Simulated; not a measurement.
# Mo4As2, a composed functional: a self-consistent calculation at fixed positions

Program: an electronic-structure code (development build), plane waves with its own PAW datasets. The cell is a slab in vacuum. It was generated, and needn't be a real material.

## Input

Lengths are in Å, energies in eV and positions fractional. Keys for the starting density, mixing and convergence are left out.

```yaml
crystal:
  lattice:
    - [3.779402, 0.0, 0.0]
    - [-0.003581, -6.485636, 0.0]
    - [0.0, 0.0, 19.53060112]
  atoms:
    - { symbol: Mo, position: [0.000318, 0.013029, 0.54786753] }
    - { symbol: Mo, position: [0.494175, 0.026793, 0.43521446] }
    - { symbol: Mo, position: [0.9919, 0.7068, 0.46222985] }
    - { symbol: Mo, position: [0.446795, 0.333902, 0.56317984] }
    - { symbol: As, position: [0.941753, 0.272304, 0.45349747] }
    - { symbol: As, position: [0.461373, 0.767708, 0.56478554] }
kpoints:
  mp_grid: { grid: [5, 3, 1], shift: [0.0, 0.5, 0.0] }
magnetization:
  spin_polarized: false
scf:
  occupations: { method: gaussian, width: 0.0124 }
  lower_state_search: "off"
hamiltonian:
  pseudopotentials: { kind: paw }
  xc: { exchange: rpw86, correlation: lyp }
efield:
  axis: 3
  dipole_correction: true
  amplitude: -0.254
basis:
  ecutwfc: 420
```

## Result

- Free energy: -29749.5570 eV per cell, -4958.2595 eV per atom (its zero depends on the PAW datasets)
- Energy extrapolated to zero smearing: -29749.5563 eV per cell
- Valence electrons: 86
- k-points at the start of the run: 8
- Spin: not polarised

Electrons near each atom are the smooth valence density's integral over a sphere (radii in Å: Mo 1.40, As 1.40). The spheres may overlap, only waves up to 11 Å⁻¹ are summed, and the values aren't ionic charges.

| Atom | Electrons |
|---|---|
| Mo 1 | 12.86 |
| Mo 2 | 12.59 |
| Mo 3 | 12.43 |
| Mo 4 | 12.31 |
| As 5 | 14.40 |
| As 6 | 14.29 |

Long-wave Fourier components of the smooth valence density, as its integral over the cell times exp(-iG·r), in electrons:

| h k l | d, Å | Re | Im |
|---|---|---|---|
| 0 0 1 | 19.531 | -79.7 | 2.37 |
| 0 0 2 | 9.765 | 62.4 | -3.83 |
| 0 0 3 | 6.510 | -38.8 | 3.83 |
| 0 1 0 | 6.486 | 14.3 | -1.71 |
| 0 1 1 | 6.155 | -16.1 | 0.03 |
| 0 1 -1 | 6.155 | -10.2 | 3.07 |
| 0 1 2 | 5.403 | 15.3 | 1.20 |
| 0 1 -2 | 5.403 | 4.60 | -3.45 |
| 0 0 4 | 4.883 | 14.0 | -2.35 |
| 0 1 3 | 4.595 | -12.3 | -1.46 |
| 0 1 -3 | 4.595 | 1.29 | 2.55 |
| 0 0 5 | 3.906 | 7.55 | -0.22 |
| 0 1 4 | 3.901 | 8.09 | 0.67 |
| 0 1 -4 | 3.901 | -6.20 | -0.48 |

This state isn't known to be the ground state.
